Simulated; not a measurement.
# N4Ca2C2H4Hf2, PBE: a self-consistent calculation at fixed positions

Program: an electronic-structure code (development build), plane waves with its own PAW datasets. The cell is a stack of two films. It was generated, and needn't be a real material.

## Input

Lengths are in Å, energies in eV and positions fractional. Keys for the starting density, mixing and convergence are left out.

```yaml
crystal:
  lattice:
    - [3.541482, -0.004283, 0.008104]
    - [-1.665864, -4.002471, -0.085905]
    - [0.029574, 0.260249, 13.244469]
  atoms:
    - { symbol: "N", position: [0.049121, 0.89932, 0.260471] }
    - { symbol: "N", position: [0.609179, 0.03081, 0.586309] }
    - { symbol: "N", position: [0.263647, 0.352963, 0.207463] }
    - { symbol: "N", position: [0.832422, 0.474725, 0.535846] }
    - { symbol: Ca, position: [0.875789, 0.554938, 0.068473] }
    - { symbol: Ca, position: [0.43311, 0.690398, 0.396812] }
    - { symbol: C, position: [0.158093, 0.121683, 0.234268] }
    - { symbol: C, position: [0.719323, 0.253291, 0.560831] }
    - { symbol: H, position: [0.62004, 0.543465, 0.714638] }
    - { symbol: H, position: [0.234598, 0.936267, 0.862556] }
    - { symbol: H, position: [0.928087, 0.239599, 0.788329] }
    - { symbol: H, position: [0.5383, 0.629269, 0.936356] }
    - { symbol: Hf, position: [0.966419, 0.200174, 0.677975] }
    - { symbol: Hf, position: [0.576794, 0.589565, 0.826254] }
kpoints:
  mp_grid: { grid: [6, 5, 2], shift: [0.5, 0.5, 0.5] }
magnetization:
  spin_polarized: false
scf:
  occupations: { method: fermi_dirac }
  lower_state_search: "off"
hamiltonian:
  pseudopotentials: { kind: paw }
  xc: pbe
basis:
  ecutwfc: 420
```

## Result

- Free energy: -37149.3108 eV per cell, -2653.5222 eV per atom (its zero depends on the PAW datasets)
- Energy extrapolated to zero smearing: -37149.2372 eV per cell
- Valence electrons: 104
- k-points at the start of the run: 30
- Spin: not polarised

Electrons near each atom are the smooth valence density's integral over a sphere (radii in Å: N 1.02, Ca 1.40, C 1.06, H 0.66, Hf 1.40). The spheres may overlap, only waves up to 11 Å⁻¹ are summed, and the values aren't ionic charges.

| Atom | Electrons |
|---|---|
| N 1 | 5.99 |
| N 2 | 6.60 |
| N 3 | 5.89 |
| N 4 | 6.05 |
| Ca 5 | 8.34 |
| Ca 6 | 8.34 |
| C 7 | 7.35 |
| C 8 | 7.96 |
| H 9 | 0.86 |
| H 10 | 0.58 |
| H 11 | 0.89 |
| H 12 | 0.89 |
| Hf 13 | 25.46 |
| Hf 14 | 24.51 |

Long-wave Fourier components of the smooth valence density, as its integral over the cell times exp(-iG·r), in electrons:

| h k l | d, Å | Re | Im |
|---|---|---|---|
| 0 0 1 | 13.236 | -7.94 | 30.1 |
| 0 0 2 | 6.618 | -25.0 | -6.90 |
| 0 0 3 | 4.412 | -3.56 | -0.86 |
| 0 1 0 | 4.002 | -18.0 | -6.23 |
| 0 1 -1 | 3.874 | -25.8 | 20.8 |
| 0 1 1 | 3.789 | -2.89 | 5.88 |
| 0 1 -2 | 3.487 | 28.6 | 23.6 |
| 0 1 2 | 3.365 | -34.4 | -6.40 |
| 0 0 4 | 3.309 | -7.85 | -6.63 |
| 1 0 0 | 3.271 | 3.01 | 15.6 |
| 1 -1 0 | 3.205 | 17.7 | 17.0 |
| 1 0 -1 | 3.184 | 13.9 | 1.73 |
| 1 0 1 | 3.167 | -26.9 | -3.70 |
| 1 -1 1 | 3.130 | -3.90 | -5.36 |

This state isn't known to be the ground state.
